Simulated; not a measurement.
# Pt2S4Rh3BLu, PBEsol: a self-consistent calculation at fixed positions

Program: an electronic-structure code (development build), plane waves with its own PAW datasets. The cell is a stack of two films. It was generated, and needn't be a real material.

## Input

Lengths are in Å, energies in eV and positions fractional. Keys for the starting density, mixing and convergence are left out.

```yaml
crystal:
  lattice:
    - [4.678179, -0.133174, 0.003727]
    - [-0.111618, 3.785183, 0.0007]
    - [0.008884, 0.00199, 10.865634]
  atoms:
    - { symbol: Pt, position: [0.226657, 0.963599, 0.049236] }
    - { symbol: Pt, position: [0.167868, 0.478023, 0.315922] }
    - { symbol: S, position: [0.474791, 0.429046, 0.134616] }
    - { symbol: S, position: [0.440094, 0.997336, 0.414635] }
    - { symbol: S, position: [0.939929, 0.028708, 0.233387] }
    - { symbol: S, position: [0.88586, 0.515285, 0.507566] }
    - { symbol: Rh, position: [0.047817, 0.399008, 0.664257] }
    - { symbol: Rh, position: [0.501352, 0.447214, 0.845896] }
    - { symbol: Rh, position: [0.074946, 0.905939, 0.846578] }
    - { symbol: B, position: [0.028208, 0.404444, 0.846715] }
    - { symbol: Lu, position: [0.511993, 0.912292, 0.685782] }
kpoints:
  mp_grid: { grid: [4, 5, 2], shift: [0.5, 0.0, 0.5] }
magnetization:
  spin_polarized: false
scf:
  occupations: { method: cold, width: 0.018 }
  lower_state_search: "off"
hamiltonian:
  pseudopotentials: { kind: paw }
  xc: pbesol
basis:
  ecutwfc: 420
```

## Result

- Free energy: -62086.6912 eV per cell, -5644.2447 eV per atom (its zero depends on the PAW datasets)
- Energy extrapolated to zero smearing: -62086.6911 eV per cell
- Valence electrons: 139
- k-points at the start of the run: 20
- Spin: not polarised

Electrons near each atom are the smooth valence density's integral over a sphere (radii in Å: Pt 1.40, S 1.32, Rh 1.40, B 1.15, Lu 1.40). The spheres may overlap, only waves up to 11 Å⁻¹ are summed, and the values aren't ionic charges.

| Atom | Electrons |
|---|---|
| Pt 1 | 17.12 |
| Pt 2 | 17.19 |
| S 3 | 5.31 |
| S 4 | 5.16 |
| S 5 | 5.47 |
| S 6 | 5.84 |
| Rh 7 | 16.98 |
| Rh 8 | 16.36 |
| Rh 9 | 17.04 |
| B 10 | 3.51 |
| Lu 11 | 23.13 |

Long-wave Fourier components of the smooth valence density, as its integral over the cell times exp(-iG·r), in electrons:

| h k l | d, Å | Re | Im |
|---|---|---|---|
| 0 0 1 | 10.866 | 5.71 | 32.0 |
| 0 0 2 | 5.433 | -29.3 | 1.44 |
| 1 0 0 | 4.672 | 1.16 | -33.6 |
| 1 0 1 | 4.295 | -8.84 | -24.7 |
| 1 0 -1 | 4.290 | 6.68 | 0.93 |
| 0 1 0 | 3.780 | 3.58 | 3.99 |
| 0 0 3 | 3.622 | 16.9 | -7.57 |
| 0 1 1 | 3.571 | 5.72 | 11.6 |
| 0 1 -1 | 3.570 | 19.2 | -5.77 |
| 1 0 2 | 3.545 | 8.34 | 7.12 |
| 1 0 -2 | 3.540 | -1.60 | -6.21 |
| 0 1 2 | 3.104 | 8.07 | -15.0 |
| 0 1 -2 | 3.103 | 6.95 | 15.2 |
| 1 -1 0 | 3.026 | -10.5 | 3.90 |

This state isn't known to be the ground state.
